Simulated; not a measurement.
# Be8Pt2, a composed functional: a self-consistent calculation at fixed positions

Program: an electronic-structure code (development build), plane waves with its own PAW datasets. The cell is a known structure type with other elements put in, then strained and with its atoms displaced. It was generated, and needn't be a real material.

## Input

Lengths are in Å, energies in eV and positions fractional. Keys for the starting density, mixing and convergence are left out.

```yaml
crystal:
  lattice:
    - [3.669136, -0.032051, -0.005398]
    - [-0.032051, 3.642872, -0.018944]
    - [-0.011296, -0.039642, 7.56278]
  atoms:
    - { symbol: Be, position: [0.968116, 0.981586, 0.984738] }
    - { symbol: Be, position: [0.460751, 0.501126, 0.00741] }
    - { symbol: Be, position: [0.012381, 0.507516, 0.463331] }
    - { symbol: Be, position: [0.455076, 0.015386, 0.505919] }
    - { symbol: Pt, position: [0.96953, 0.514528, 0.182051] }
    - { symbol: Pt, position: [0.456818, 0.025782, 0.838879] }
    - { symbol: Be, position: [0.996369, 0.00913, 0.313846] }
    - { symbol: Be, position: [0.506304, 0.519456, 0.290833] }
    - { symbol: Be, position: [0.522028, 0.50157, 0.68878] }
    - { symbol: Be, position: [0.972792, 0.007458, 0.697504] }
kpoints:
  mp_grid: { grid: [5, 5, 3], shift: [0.5, 0.0, 0.0] }
magnetization:
  spin_polarized: false
scf:
  occupations: { method: fermi_dirac, width: 0.0574 }
  lower_state_search: "off"
hamiltonian:
  pseudopotentials: { kind: paw }
  xc: { exchange: r2scan, correlation: pbe }
basis:
  ecutwfc: 500
```

## Result

- Free energy: -25814.4005 eV per cell, -2581.4400 eV per atom (its zero depends on the PAW datasets)
- Energy extrapolated to zero smearing: -25814.3811 eV per cell
- Valence electrons: 52
- k-points at the start of the run: 38
- Spin: not polarised

Electrons near each atom are the smooth valence density's integral over a sphere (radii in Å: Be 1.31, Pt 1.40). The spheres may overlap, only waves up to 11 Å⁻¹ are summed, and the values aren't ionic charges.

| Atom | Electrons |
|---|---|
| Be 1 | 2.74 |
| Be 2 | 2.72 |
| Be 3 | 2.38 |
| Be 4 | 2.02 |
| Pt 5 | 17.91 |
| Pt 6 | 17.78 |
| Be 7 | 2.87 |
| Be 8 | 3.27 |
| Be 9 | 2.46 |
| Be 10 | 2.60 |

Long-wave Fourier components of the smooth valence density, as its integral over the cell times exp(-iG·r), in electrons:

| h k l | d, Å | Re | Im |
|---|---|---|---|
| 0 0 1 | 7.562 | 13.4 | -1.30 |
| 0 0 2 | 3.781 | -13.5 | 2.30 |
| 1 0 0 | 3.669 | 0.30 | -1.04 |
| 0 1 0 | 3.642 | -0.13 | -0.81 |
| 1 0 -1 | 3.305 | -5.93 | 19.7 |
| 1 0 1 | 3.297 | 3.20 | -20.8 |
| 0 1 -1 | 3.295 | -1.46 | -21.4 |
| 0 1 1 | 3.268 | 3.92 | 20.4 |
| 1 0 -2 | 2.637 | -5.87 | 14.2 |
| 0 1 -2 | 2.637 | 0.17 | -15.4 |
| 1 0 2 | 2.629 | 1.60 | -15.0 |
| 0 1 2 | 2.610 | 4.20 | 15.4 |
| 1 -1 0 | 2.608 | -16.0 | -6.56 |
| 1 1 0 | 2.562 | -16.9 | -1.83 |

This state isn't known to be the ground state.
